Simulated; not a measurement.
# KCd11S12, PBE: a self-consistent calculation at fixed positions

Program: an electronic-structure code (development build), plane waves with its own PAW datasets. The cell is a crystal's, with a point defect. It was generated, and needn't be a real material.

## Input

Lengths are in Å, energies in eV and positions fractional. Keys for the starting density, mixing and convergence are left out.

```yaml
crystal:
  lattice:
    - [0.0, 5.78679339, 5.78679339]
    - [5.78679339, 0.0, 5.78679339]
    - [8.68019009, 8.68019009, 0.0]
  atoms:
    - { symbol: K, position: [0.0, 0.0, 0.0] }
    - { symbol: Cd, position: [0.0, 0.0, 0.333333333] }
    - { symbol: Cd, position: [0.0, 0.0, 0.666666667] }
    - { symbol: Cd, position: [0.0, 0.5, 0.0] }
    - { symbol: Cd, position: [0.0, 0.5, 0.333333333] }
    - { symbol: Cd, position: [0.0, 0.5, 0.666666667] }
    - { symbol: Cd, position: [0.5, 0.0, 0.0] }
    - { symbol: Cd, position: [0.5, 0.0, 0.333333333] }
    - { symbol: Cd, position: [0.5, 0.0, 0.666666667] }
    - { symbol: Cd, position: [0.5, 0.5, 0.0] }
    - { symbol: Cd, position: [0.5, 0.5, 0.333333333] }
    - { symbol: Cd, position: [0.5, 0.5, 0.666666667] }
    - { symbol: S, position: [0.125, 0.125, 0.083333333], spin: 0.25 }
    - { symbol: S, position: [0.125, 0.125, 0.416666667] }
    - { symbol: S, position: [0.125, 0.125, 0.75], spin: 0.25 }
    - { symbol: S, position: [0.125, 0.625, 0.083333333], spin: 0.25 }
    - { symbol: S, position: [0.125, 0.625, 0.416666667] }
    - { symbol: S, position: [0.125, 0.625, 0.75] }
    - { symbol: S, position: [0.625, 0.125, 0.083333333], spin: 0.25 }
    - { symbol: S, position: [0.625, 0.125, 0.416666667] }
    - { symbol: S, position: [0.625, 0.125, 0.75] }
    - { symbol: S, position: [0.625, 0.625, 0.083333333] }
    - { symbol: S, position: [0.625, 0.625, 0.416666667] }
    - { symbol: S, position: [0.625, 0.625, 0.75] }
kpoints:
  mp_grid: { grid: [3, 3, 2], shift: [0.5, 0.5, 0.0] }
magnetization:
  spin_polarized: true
scf:
  occupations: { method: gaussian, width: 0.0143 }
hamiltonian:
  pseudopotentials: { kind: paw }
  xc: pbe
basis:
  ecutwfc: 420
```

## Result

- Free energy: -103173.7854 eV per cell, -4298.9077 eV per atom (its zero depends on the PAW datasets)
- Energy extrapolated to zero smearing: -103173.7840 eV per cell
- Valence electrons: 301
- k-points at the start of the run: 8
- Spin: collinear

Electrons near each atom are the smooth valence density's integral over a sphere (radii in Å: K 1.40, Cd 1.40, S 1.32). The spheres may overlap, only waves up to 11 Å⁻¹ are summed, and the values aren't ionic charges. The spin moments are the program's own, from other spheres that don't overlap.

| Atom | Electrons | Spin moment, μB |
|---|---|---|
| K 1 | 8.27 | 0.03 |
| Cd 2 | 18.82 | 0.01 |
| Cd 3 | 18.82 | 0.00 |
| Cd 4 | 18.81 | 0.01 |
| Cd 5 | 18.81 | 0.01 |
| Cd 6 | 18.82 | 0.00 |
| Cd 7 | 18.81 | 0.01 |
| Cd 8 | 18.81 | 0.01 |
| Cd 9 | 18.82 | 0.00 |
| Cd 10 | 18.81 | 0.01 |
| Cd 11 | 18.81 | 0.00 |
| Cd 12 | 18.81 | 0.00 |
| S 13 | 5.39 | 0.13 |
| S 14 | 5.40 | 0.04 |
| S 15 | 5.41 | 0.04 |
| S 16 | 5.39 | 0.12 |
| S 17 | 5.40 | 0.02 |
| S 18 | 5.41 | 0.01 |
| S 19 | 5.39 | 0.12 |
| S 20 | 5.40 | 0.02 |
| S 21 | 5.41 | 0.01 |
| S 22 | 5.40 | 0.02 |
| S 23 | 5.41 | 0.01 |
| S 24 | 5.41 | 0.01 |

Long-wave Fourier components of the smooth valence density, as its integral over the cell times exp(-iG·r), in electrons:

| h k l | d, Å | Re | Im |
|---|---|---|---|
| 0 0 1 | 10.023 | -10.7 | 0.01 |
| 1 1 1 | 7.087 | -10.4 | 0.05 |
| 0 1 1 | 6.682 | -10.4 | 0.00 |
| 1 0 1 | 6.682 | -10.4 | 0.00 |
| 0 1 0 | 6.682 | -10.3 | -0.09 |
| 1 0 0 | 6.682 | -10.3 | -0.09 |
| 1 1 2 | 5.787 | -10.2 | 0.11 |
| 1 1 0 | 5.787 | -10.2 | -0.01 |
| 0 0 2 | 5.011 | -9.94 | -0.15 |
| 0 1 2 | 4.862 | -9.94 | 0.00 |
| 1 0 2 | 4.862 | -9.94 | 0.00 |
| 0 1 -1 | 4.862 | -9.84 | -0.05 |
| 1 0 -1 | 4.862 | -9.84 | -0.05 |
| 1 1 3 | 4.092 | -9.38 | 0.00 |

This state isn't known to be the ground state.
